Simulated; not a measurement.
# Cd2Tl4Hf2Se8, PBE: a self-consistent calculation at fixed positions

Program: an electronic-structure code (development build), plane waves with its own PAW datasets. The cell is a slab in vacuum. It was generated, and needn't be a real material.

## Input

Lengths are in Å, energies in eV and positions fractional. Keys for the starting density, mixing and convergence are left out.

```yaml
crystal:
  lattice:
    - [11.177063, 0.0, 0.0]
    - [-1.768089, 9.074799, 0.0]
    - [0.0, 0.0, 18.51296318]
  atoms:
    - { symbol: Cd, position: [0.687293, 0.033543, 0.40879614] }
    - { symbol: Cd, position: [0.783308, 0.274882, 0.60485688] }
    - { symbol: Tl, position: [0.704782, 0.543977, 0.42166294] }
    - { symbol: Tl, position: [0.387451, 0.679137, 0.51964744] }
    - { symbol: Tl, position: [0.775335, 0.799675, 0.59783482] }
    - { symbol: Tl, position: [0.052232, 0.623503, 0.47190211] }
    - { symbol: Hf, position: [0.386605, 0.194064, 0.52782187] }
    - { symbol: Hf, position: [0.045668, 0.115426, 0.46868401] }
    - { symbol: Se, position: [0.550462, 0.43065, 0.57517851] }
    - { symbol: Se, position: [0.246551, 0.93884, 0.50515348] }
    - { symbol: Se, position: [0.872427, 0.871824, 0.42886928] }
    - { symbol: Se, position: [0.220466, 0.365146, 0.5058375] }
    - { symbol: Se, position: [0.489013, 0.232668, 0.39514312] }
    - { symbol: Se, position: [0.559117, 0.001687, 0.56423581] }
    - { symbol: Se, position: [0.964695, 0.096635, 0.59238923] }
    - { symbol: Se, position: [0.891911, 0.298438, 0.45269003] }
kpoints:
  mp_grid: { grid: [2, 2, 1], shift: [0.5, 0.0, 0.0] }
magnetization:
  spin_polarized: false
scf:
  occupations: { method: fermi_dirac }
hamiltonian:
  pseudopotentials: { kind: paw }
  xc: pbe
basis:
  ecutwfc: 420
```

## Result

- Free energy: -137486.4859 eV per cell, -8592.9054 eV per atom (its zero depends on the PAW datasets)
- Energy extrapolated to zero smearing: -137486.4021 eV per cell
- Valence electrons: 272
- k-points at the start of the run: 2
- Spin: not polarised

Electrons near each atom are the smooth valence density's integral over a sphere (radii in Å: Cd 1.40, Tl 1.40, Hf 1.40, Se 1.40). The spheres may overlap, only waves up to 11 Å⁻¹ are summed, and the values aren't ionic charges.

| Atom | Electrons |
|---|---|
| Cd 1 | 18.45 |
| Cd 2 | 18.45 |
| Tl 3 | 11.11 |
| Tl 4 | 11.13 |
| Tl 5 | 11.11 |
| Tl 6 | 11.10 |
| Hf 7 | 23.74 |
| Hf 8 | 23.80 |
| Se 9 | 14.87 |
| Se 10 | 14.97 |
| Se 11 | 14.93 |
| Se 12 | 15.00 |
| Se 13 | 14.83 |
| Se 14 | 14.82 |
| Se 15 | 15.03 |
| Se 16 | 14.96 |

Long-wave Fourier components of the smooth valence density, as its integral over the cell times exp(-iG·r), in electrons:

| h k l | d, Å | Re | Im |
|---|---|---|---|
| 0 0 1 | 18.513 | -245 | 3.53 |
| 1 0 0 | 10.971 | -1.23 | 28.0 |
| 1 0 1 | 9.438 | -0.61 | -19.8 |
| 1 0 -1 | 9.438 | -1.14 | -10.6 |
| 0 0 2 | 9.257 | 174 | -4.53 |
| 0 1 0 | 9.075 | 46.8 | -68.4 |
| 0 1 1 | 8.149 | -37.1 | 57.2 |
| 0 1 -1 | 8.149 | -45.8 | 63.5 |
| 1 -1 0 | 7.759 | 18.2 | -0.83 |
| 1 -1 1 | 7.156 | -22.4 | 0.28 |
| 1 -1 -1 | 7.156 | -13.1 | 1.18 |
| 1 0 2 | 7.075 | 2.28 | -3.03 |
| 1 0 -2 | 7.075 | 9.86 | -31.7 |
| 0 1 2 | 6.480 | 20.0 | -34.9 |

This state isn't known to be the ground state.
